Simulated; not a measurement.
# Sr2MoFeO6, a composed functional: a self-consistent calculation at fixed positions

Program: an electronic-structure code (development build), plane waves with its own PAW datasets. The cell is strained, with displaced atoms. It was generated, and needn't be a real material.

## Input

Lengths are in Å, energies in eV and positions fractional. Keys for the starting density, mixing and convergence are left out.

```yaml
crystal:
  lattice:
    - [-0.087016, 5.451039, -0.130244]
    - [5.613486, -0.087016, -0.031673]
    - [2.785706, 2.774417, -4.032544]
  atoms:
    - { symbol: Sr, position: [0.766384, 0.250215, 0.503786] }
    - { symbol: Sr, position: [0.243697, 0.72456, 0.531134] }
    - { symbol: Mo, position: [0.515116, 0.52789, 0.970587], spin: 2.0 }
    - { symbol: Fe, position: [0.967305, 0.01206, 0.016584], spin: 4.0 }
    - { symbol: O, position: [0.25481, 0.254004, 0.500616] }
    - { symbol: O, position: [0.743717, 0.756118, 0.516838] }
    - { symbol: O, position: [0.245775, 0.279793, 0.989039] }
    - { symbol: O, position: [0.214185, 0.719434, 0.026965] }
    - { symbol: O, position: [0.710942, 0.726185, 0.013897] }
    - { symbol: O, position: [0.769319, 0.239601, 0.979361] }
kpoints:
  mp_grid: { grid: [4, 4, 5], shift: [0.5, 0.0, 0.5] }
magnetization:
  spin_polarized: true
scf:
  occupations: { method: gaussian, width: 0.0146 }
hamiltonian:
  pseudopotentials: { kind: paw }
  xc:
    exchange: { pbe: { weight: 1.0, kappa: 1.108, mu: 0.1759 } }
    correlation: { pbe: 1.0 }
basis:
  ecutwfc: 420
```

## Result

- Free energy: -19829.9325 eV per cell, -1982.9932 eV per atom (its zero depends on the PAW datasets)
- Energy extrapolated to zero smearing: -19829.9324 eV per cell
- Valence electrons: 86
- k-points at the start of the run: 40
- Spin: collinear
- Total spin moment of the cell: about 4.0 μB

Electrons near each atom are the smooth valence density's integral over a sphere (radii in Å: Sr 1.40, Mo 1.40, Fe 1.40, O 0.95). The spheres may overlap, only waves up to 11 Å⁻¹ are summed, and the values aren't ionic charges. The spin moments are the program's own, from other spheres that don't overlap.

| Atom | Electrons | Spin moment, μB |
|---|---|---|
| Sr 1 | 8.08 | 0.00 |
| Sr 2 | 8.08 | 0.00 |
| Mo 3 | 14.23 | -0.09 |
| Fe 4 | 16.53 | 3.10 |
| O 5 | 5.67 | 0.10 |
| O 6 | 5.83 | 0.05 |
| O 7 | 5.76 | 0.10 |
| O 8 | 5.70 | 0.05 |
| O 9 | 5.89 | 0.05 |
| O 10 | 5.79 | 0.16 |

Long-wave Fourier components of the smooth valence density, as the integral over the cell of the density times exp(-iG·r), in electrons:

| h k l | d, Å | Re | Im |
|---|---|---|---|
| 0 1 1 | 4.601 | 2.14 | -2.27 |
| 1 0 1 | 4.585 | 3.03 | 0.38 |
| 0 1 0 | 4.547 | -0.26 | 0.46 |
| 1 0 0 | 4.386 | 4.21 | 3.36 |
| 1 -1 0 | 3.971 | 19.8 | 8.46 |
| 0 0 1 | 3.948 | 20.1 | 2.03 |
| 1 1 1 | 3.847 | 20.4 | 0.01 |
| 1 -1 1 | 2.837 | 17.2 | 4.20 |
| 1 1 2 | 2.815 | 17.8 | -0.08 |
| 0 2 1 | 2.805 | 17.8 | -6.19 |
| 1 -1 -1 | 2.764 | 16.9 | 4.40 |
| 2 0 1 | 2.722 | 17.1 | -1.48 |
| 1 1 0 | 2.699 | 16.6 | 0.71 |
| 1 0 2 | 2.415 | 3.45 | -1.52 |

This state isn't known to be the ground state.
